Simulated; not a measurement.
# KAuSn3, a composed functional: a self-consistent calculation at fixed positions

Program: an electronic-structure code (development build), plane waves with its own PAW datasets. The cell is a known structure type with other elements put in, at an estimated volume, with no exact symmetry. It was generated, and needn't be a real material.

## Input

Lengths are in Å, energies in eV and positions fractional. Keys for the starting density, mixing and convergence are left out.

```yaml
crystal:
  lattice:
    - [-0.04385497, 4.88928176, 0.04160245]
    - [4.71513683, -0.04385497, -0.0002526]
    - [2.33592187, 2.37646619, -5.38076806]
  atoms:
    - { symbol: K, position: [0.014826, 0.026305, 0.011199] }
    - { symbol: Au, position: [0.413144, 0.356869, 0.250192] }
    - { symbol: Sn, position: [0.601557, 0.610646, 0.810213] }
    - { symbol: Sn, position: [0.259147, 0.716883, 0.517358] }
    - { symbol: Sn, position: [0.769918, 0.184016, 0.531155] }
kpoints:
  mp_grid: { grid: [4, 4, 4], shift: [0.0, 0.0, 0.0] }
magnetization:
  spin_polarized: false
scf:
  occupations: { method: gaussian, width: 0.1485 }
  lower_state_search: "off"
hamiltonian:
  pseudopotentials: { kind: paw }
  xc:
    exchange: { pbe: { weight: 1.0, kappa: 1.193, mu: 0.2552 } }
    correlation: { pbe: { weight: 1.0, beta: 0.0471 } }
basis:
  ecutwfc: 420
```

## Result

- Free energy: -32995.7048 eV per cell, -6599.1410 eV per atom (its zero depends on the PAW datasets)
- Energy extrapolated to zero smearing: -32995.6968 eV per cell
- Valence electrons: 70
- k-points at the start of the run: 36
- Spin: not polarised

Electrons near each atom are the smooth valence density's integral over a sphere (radii in Å: K 1.40, Au 1.40, Sn 1.40). The spheres may overlap, only waves up to 11 Å⁻¹ are summed, and the values aren't ionic charges.

| Atom | Electrons |
|---|---|
| K 1 | 7.90 |
| Au 2 | 18.08 |
| Sn 3 | 12.63 |
| Sn 4 | 12.32 |
| Sn 5 | 12.38 |

Long-wave Fourier components of the smooth valence density, as its integral over the cell times exp(-iG·r), in electrons:

| h k l | d, Å | Re | Im |
|---|---|---|---|
| 0 0 1 | 5.401 | -11.3 | -2.56 |
| 1 0 0 | 4.482 | -14.2 | -2.17 |
| 1 0 1 | 4.425 | -11.9 | 6.64 |
| 0 1 0 | 4.321 | -8.90 | -5.40 |
| 0 1 1 | 4.321 | -15.8 | 2.56 |
| 1 -1 0 | 3.425 | 10.3 | 3.48 |
| 1 1 1 | 3.363 | 8.93 | -5.88 |
| 1 0 -1 | 2.923 | 13.1 | -2.17 |
| 1 -1 -1 | 2.908 | 27.4 | 0.24 |
| 1 -1 1 | 2.877 | 16.5 | -11.2 |
| 1 0 2 | 2.876 | 17.5 | -3.75 |
| 1 1 0 | 2.870 | 23.2 | 5.70 |
| 0 1 -1 | 2.862 | 14.0 | -1.02 |
| 0 1 2 | 2.861 | 12.8 | -0.47 |

This state isn't known to be the ground state.
